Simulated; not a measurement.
# Ba2CuIO2, LDA +U: a self-consistent calculation at fixed positions

Program: an electronic-structure code (development build), plane waves with its own PAW datasets. The cell is a known structure type with other elements put in, then strained and with its atoms displaced. It was generated, and needn't be a real material.

## Input

Lengths are in Å, energies in eV and positions fractional. Keys for the starting density, mixing and convergence are left out.

```yaml
crystal:
  lattice:
    - [4.532772, 0.040627, 0.11238]
    - [-2.231202, 3.756015, 0.002968]
    - [-1.997251, 1.394925, 10.181292]
  atoms:
    - { symbol: Ba, position: [0.710632, 0.152565, 0.240267] }
    - { symbol: Ba, position: [0.263369, 0.77857, 0.75085] }
    - { symbol: Cu, position: [0.468657, 0.475935, 0.490273] }
    - { symbol: I, position: [0.951384, 0.983765, 0.012944] }
    - { symbol: O, position: [0.372506, 0.44417, 0.323972] }
    - { symbol: O, position: [0.5605, 0.403538, 0.693965] }
kpoints:
  mp_grid: { grid: [5, 5, 2], shift: [0.0, 0.0, 0.5] }
magnetization:
  spin_polarized: true
scf:
  occupations: { method: gaussian, width: 0.1534 }
hamiltonian:
  pseudopotentials: { kind: paw }
  xc: lda
  hubbard:
    projectors: all-electron-ortho-atomic
    sites: [{ species: Cu, l: d, u: 5.61, j: 0.74 }]
    double_counting: amf
basis:
  ecutwfc: 420
```

## Result

- Free energy: -26586.9041 eV per cell, -4431.1507 eV per atom (its zero depends on the PAW datasets)
- Energy extrapolated to zero smearing: -26586.9041 eV per cell
- Valence electrons: 68
- k-points at the start of the run: 25
- Spin: collinear, with every site's spin moment under 0.01 μB

Electrons near each atom are the smooth valence density's integral over a sphere (radii in Å: Ba 1.40, Cu 1.40, I 1.40, O 0.95). The spheres may overlap, only waves up to 11 Å⁻¹ are summed, and the values aren't ionic charges.

| Atom | Electrons |
|---|---|
| Ba 1 | 7.37 |
| Ba 2 | 7.40 |
| Cu 3 | 18.88 |
| I 4 | 15.17 |
| O 5 | 5.62 |
| O 6 | 5.55 |

Eigenvalues of the Hubbard occupation matrices (spin up; spin down):

- Cu 3 3d: 0.83 0.99 0.99 1.00 1.00; 0.83 0.99 0.99 1.00 1.00

Long-wave Fourier components of the smooth valence density, as its integral over the cell times exp(-iG·r), in electrons:

| h k l | d, Å | Re | Im |
|---|---|---|---|
| 0 0 1 | 10.205 | -6.48 | -2.14 |
| 0 0 2 | 5.102 | 10.1 | -0.05 |
| 1 0 0 | 3.910 | -14.1 | -1.37 |
| 1 -1 -1 | 3.811 | -15.9 | 6.05 |
| 1 -1 0 | 3.761 | 25.7 | 2.38 |
| 1 0 -1 | 3.739 | 25.5 | 8.43 |
| 0 1 0 | 3.732 | -9.17 | -5.06 |
| 0 1 1 | 3.691 | 23.6 | 3.54 |
| 1 0 1 | 3.570 | 33.4 | 7.24 |
| 1 -1 -2 | 3.406 | 33.3 | 1.40 |
| 0 0 3 | 3.402 | 4.07 | -7.21 |
| 0 1 -1 | 3.345 | 35.9 | 6.25 |
| 1 -1 1 | 3.302 | 0.29 | -1.39 |
| 0 1 2 | 3.257 | -1.78 | -3.66 |

This state isn't known to be the ground state.
